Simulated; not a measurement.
# Bi8S8Br8, r2SCAN: a self-consistent calculation at fixed positions

Program: an electronic-structure code (development build), plane waves with its own PAW datasets. The cell is a crystal's, with a point defect. It was generated, and needn't be a real material.

## Input

Lengths are in Å, energies in eV and positions fractional. Keys for the starting density, mixing and convergence are left out.

```yaml
crystal:
  lattice:
    - [7.876251, -0.049958, 0.13288]
    - [0.006017, 9.584301, 4.267353]
    - [0.13288, 0.094483, 8.306156]
  atoms:
    - { symbol: Bi, position: [0.129124, 0.139359, 0.043611] }
    - { symbol: Bi, position: [0.133646, 0.129447, 0.568447] }
    - { symbol: Bi, position: [0.864286, 0.870226, 0.44645] }
    - { symbol: Bi, position: [0.870519, 0.860915, 0.948169] }
    - { symbol: Bi, position: [0.637986, 0.37199, 0.434837] }
    - { symbol: Bi, position: [0.624658, 0.363362, 0.95374] }
    - { symbol: Bi, position: [0.36118, 0.636197, 0.059647] }
    - { symbol: Bi, position: [0.358561, 0.64416, 0.531938] }
    - { symbol: S, position: [0.809351, 0.037323, 0.109572] }
    - { symbol: S, position: [0.804435, 0.045597, 0.609237] }
    - { symbol: S, position: [0.198423, 0.958698, 0.392022] }
    - { symbol: S, position: [0.214604, 0.957719, 0.903601] }
    - { symbol: S, position: [0.293291, 0.451369, 0.398064] }
    - { symbol: S, position: [0.296023, 0.459102, 0.897122] }
    - { symbol: S, position: [0.707291, 0.535617, 0.109593] }
    - { symbol: Br, position: [0.694832, 0.529014, 0.597926] }
    - { symbol: S, position: [0.497986, 0.816404, 0.22154] }
    - { symbol: Br, position: [0.472117, 0.82051, 0.723235] }
    - { symbol: Br, position: [0.525914, 0.176438, 0.288062] }
    - { symbol: Br, position: [0.515072, 0.187318, 0.782807] }
    - { symbol: Br, position: [0.971984, 0.667921, 0.281627] }
    - { symbol: Br, position: [0.989924, 0.676148, 0.783217] }
    - { symbol: Br, position: [0.022791, 0.323184, 0.205878] }
    - { symbol: Br, position: [0.017655, 0.327294, 0.705343] }
kpoints:
  mp_grid: { grid: [3, 2, 3], shift: [0.5, 0.5, 0.0] }
magnetization:
  spin_polarized: false
scf:
  occupations: { method: cold, width: 0.2705 }
  lower_state_search: "off"
hamiltonian:
  pseudopotentials: { kind: paw }
  xc: r2scan
total_charge: 2
basis:
  ecutwfc: 500
```

## Result

- Free energy: -128901.5250 eV per cell, -5370.8969 eV per atom (its zero depends on the PAW datasets)
- Energy extrapolated to zero smearing: -128901.5916 eV per cell
- Valence electrons: 222
- k-points at the start of the run: 9
- Spin: not polarised

Electrons near each atom are the smooth valence density's integral over a sphere (radii in Å: Bi 1.40, S 1.32, Br 1.40). The spheres may overlap, only waves up to 11 Å⁻¹ are summed, and the values aren't ionic charges.

| Atom | Electrons |
|---|---|
| Bi 1 | 12.59 |
| Bi 2 | 12.56 |
| Bi 3 | 12.58 |
| Bi 4 | 12.55 |
| Bi 5 | 12.65 |
| Bi 6 | 12.60 |
| Bi 7 | 12.54 |
| Bi 8 | 12.53 |
| S 9 | 5.24 |
| S 10 | 5.22 |
| S 11 | 5.17 |
| S 12 | 5.19 |
| S 13 | 5.20 |
| S 14 | 5.15 |
| S 15 | 5.25 |
| Br 16 | 6.21 |
| S 17 | 5.05 |
| Br 18 | 6.07 |
| Br 19 | 6.08 |
| Br 20 | 6.08 |
| Br 21 | 6.08 |
| Br 22 | 6.07 |
| Br 23 | 6.04 |
| Br 24 | 6.08 |

Long-wave Fourier components of the smooth valence density, as its integral over the cell times exp(-iG·r), in electrons:

| h k l | d, Å | Re | Im |
|---|---|---|---|
| 0 1 0 | 9.534 | -1.94 | -0.69 |
| 1 0 0 | 7.873 | 1.95 | -0.13 |
| 0 1 1 | 7.678 | 1.75 | 2.03 |
| 0 0 1 | 7.546 | -0.20 | -1.22 |
| 1 -1 0 | 6.111 | 34.7 | -1.46 |
| 1 1 0 | 6.032 | 36.3 | -0.10 |
| 1 1 1 | 5.567 | 0.42 | -0.31 |
| 1 0 1 | 5.546 | 3.42 | 0.47 |
| 1 -1 -1 | 5.428 | 0.15 | -0.93 |
| 1 0 -1 | 5.354 | -1.95 | -2.88 |
| 0 2 1 | 5.105 | -2.93 | -1.24 |
| 0 1 -1 | 4.990 | -1.04 | -4.54 |
| 0 2 0 | 4.767 | -4.54 | 0.76 |
| 1 2 1 | 4.303 | 1.02 | -2.77 |

This state isn't known to be the ground state.
